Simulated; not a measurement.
# SnSiSe3, a composed functional: a self-consistent calculation at fixed positions

Program: an electronic-structure code (development build), plane waves with its own PAW datasets. The cell is a known structure type with other elements put in, at an estimated volume. It was generated, and needn't be a real material.

## Input

Lengths are in Å, energies in eV and positions fractional. Keys for the starting density, mixing and convergence are left out.

```yaml
crystal:
  lattice:
    - [3.325295, 5.759579, 0.0]
    - [-3.325295, 5.759579, 0.0]
    - [0.0, 0.0, 6.706319]
  atoms:
    - { symbol: Sn, position: [0.3333, 0.3334, 0.4999] }
    - { symbol: Si, position: [0.0, 0.0, 0.3382] }
    - { symbol: Se, position: [0.0, 0.6601, 0.23403] }
    - { symbol: Se, position: [0.3399, 0.0, 0.23403] }
    - { symbol: Se, position: [0.6601, 0.3399, 0.23403] }
kpoints:
  mp_grid: { grid: [2, 2, 2], shift: [0, 0, 0] }
magnetization:
  spin_polarized: false
scf:
  occupations: { method: fermi_dirac }
hamiltonian:
  pseudopotentials: { kind: paw }
  xc: { preset: r2scan0, exx: 0.185 }
basis:
  ecutwfc: 500
```

## Result

The hybrid ran on the mesh above. Its free energy and density were then corrected to a 3×3×3 mesh, by adding the change that an r2SCAN run showed between the two meshes.

- Free energy: -23110.1275 eV per cell, -4622.0255 eV per atom (its zero depends on the PAW datasets)
- Valence electrons: 66
- k-points at the start of the run: 8
- Spin: not polarised

Electrons near each atom are the smooth valence density's integral over a sphere (radii in Å: Sn 1.40, Si 1.40, Se 1.40). The spheres may overlap, only waves up to 11 Å⁻¹ are summed, and the values aren't ionic charges.

| Atom | Electrons |
|---|---|
| Sn 1 | 11.98 |
| Si 2 | 3.11 |
| Se 3 | 14.93 |
| Se 4 | 14.93 |
| Se 5 | 14.93 |

Long-wave Fourier components of the smooth valence density, as its integral over the cell times exp(-iG·r), in electrons:

| h k l | d, Å | Re | Im |
|---|---|---|---|
| 0 0 1 | 6.706 | -9.22 | -46.4 |
| 0 1 0 | 5.760 | -4.23 | -10.0 |
| 1 0 0 | 5.760 | -4.23 | -10.0 |
| 1 1 0 | 5.760 | -4.23 | 10.0 |
| 0 1 1 | 4.369 | 4.22 | 8.06 |
| 0 1 -1 | 4.369 | 4.13 | 9.74 |
| 1 0 1 | 4.369 | 4.21 | 8.07 |
| 1 0 -1 | 4.369 | 4.12 | 9.74 |
| 1 1 1 | 4.369 | 4.12 | -9.74 |
| 1 1 -1 | 4.369 | 4.21 | -8.07 |
| 0 0 2 | 3.353 | -26.0 | -5.53 |
| 1 -1 0 | 3.325 | -7.30 | -30.1 |
| 1 2 0 | 3.325 | -7.30 | -30.1 |
| 2 1 0 | 3.325 | -7.30 | 30.1 |

This state isn't known to be the ground state.
